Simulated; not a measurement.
# Nd2Cu2Si2, r2SCAN: a self-consistent calculation at fixed positions

Program: an electronic-structure code (development build), plane waves with its own PAW datasets. The cell is strained, with displaced atoms. It was generated, and needn't be a real material.

## Input

Lengths are in Å, energies in eV and positions fractional. Keys for the starting density, mixing and convergence are left out.

```yaml
crystal:
  lattice:
    - [4.352405, -0.149051, -0.031432]
    - [-2.305285, 3.694139, 0.049868]
    - [-0.0584, 0.073269, 7.684623]
  atoms:
    - { symbol: Nd, position: [0.996102, 0.978559, 0.000533], spin: 3.0 }
    - { symbol: Nd, position: [0.006244, 0.000408, 0.498155], spin: -3.0 }
    - { symbol: Cu, position: [0.328981, 0.661951, 0.237986], spin: 1.0 }
    - { symbol: Cu, position: [0.66866, 0.343657, 0.755232], spin: -1.0 }
    - { symbol: Si, position: [0.322995, 0.656774, 0.752821] }
    - { symbol: Si, position: [0.685305, 0.335848, 0.256128] }
kpoints:
  mp_grid: { grid: [5, 5, 3], shift: [0.0, 0.5, 0.0] }
magnetization:
  spin_polarized: true
scf:
  occupations: { method: gaussian, width: 0.0859 }
hamiltonian:
  pseudopotentials: { kind: paw }
  xc: r2scan
basis:
  ecutwfc: 500
```

## Result

- Free energy: -29234.8169 eV per cell, -4872.4695 eV per atom (its zero depends on the PAW datasets)
- Energy extrapolated to zero smearing: -29234.8157 eV per cell
- Valence electrons: 74
- k-points at the start of the run: 38
- Spin: collinear
- Total spin moment of the cell: about 0.0 μB

Electrons near each atom are the smooth valence density's integral over a sphere (radii in Å: Nd 1.40, Cu 1.40, Si 1.40). The spheres may overlap, only waves up to 11 Å⁻¹ are summed, and the values aren't ionic charges. The spin moments are the program's own, from other spheres that don't overlap.

| Atom | Electrons | Spin moment, μB |
|---|---|---|
| Nd 1 | 11.51 | 3.11 |
| Nd 2 | 11.49 | -3.13 |
| Cu 3 | 18.73 | 0.00 |
| Cu 4 | 18.71 | 0.00 |
| Si 5 | 3.43 | 0.00 |
| Si 6 | 3.46 | 0.00 |

Long-wave Fourier components of the smooth valence density, as its integral over the cell times exp(-iG·r), in electrons:

| h k l | d, Å | Re | Im |
|---|---|---|---|
| 0 0 1 | 7.683 | 1.90 | -0.14 |
| 1 -1 0 | 3.843 | -0.54 | -1.53 |
| 0 0 2 | 3.841 | -18.7 | -0.99 |
| 1 0 0 | 3.614 | -0.64 | -0.19 |
| 0 1 0 | 3.613 | -2.93 | 1.32 |
| 1 -1 -1 | 3.467 | -25.3 | -0.60 |
| 1 -1 1 | 3.407 | 23.6 | 0.77 |
| 0 1 1 | 3.292 | 22.1 | 1.00 |
| 1 0 -1 | 3.273 | 23.1 | 0.19 |
| 1 0 1 | 3.267 | -24.7 | -0.59 |
| 0 1 -1 | 3.247 | -23.9 | 2.24 |
| 1 -1 -2 | 2.747 | 22.9 | -1.10 |
| 1 -1 2 | 2.688 | 27.6 | 0.25 |
| 0 1 2 | 2.656 | 29.0 | 1.22 |

This state isn't known to be the ground state. An open f shell has many self-consistent states, and a run often ends in a higher one.
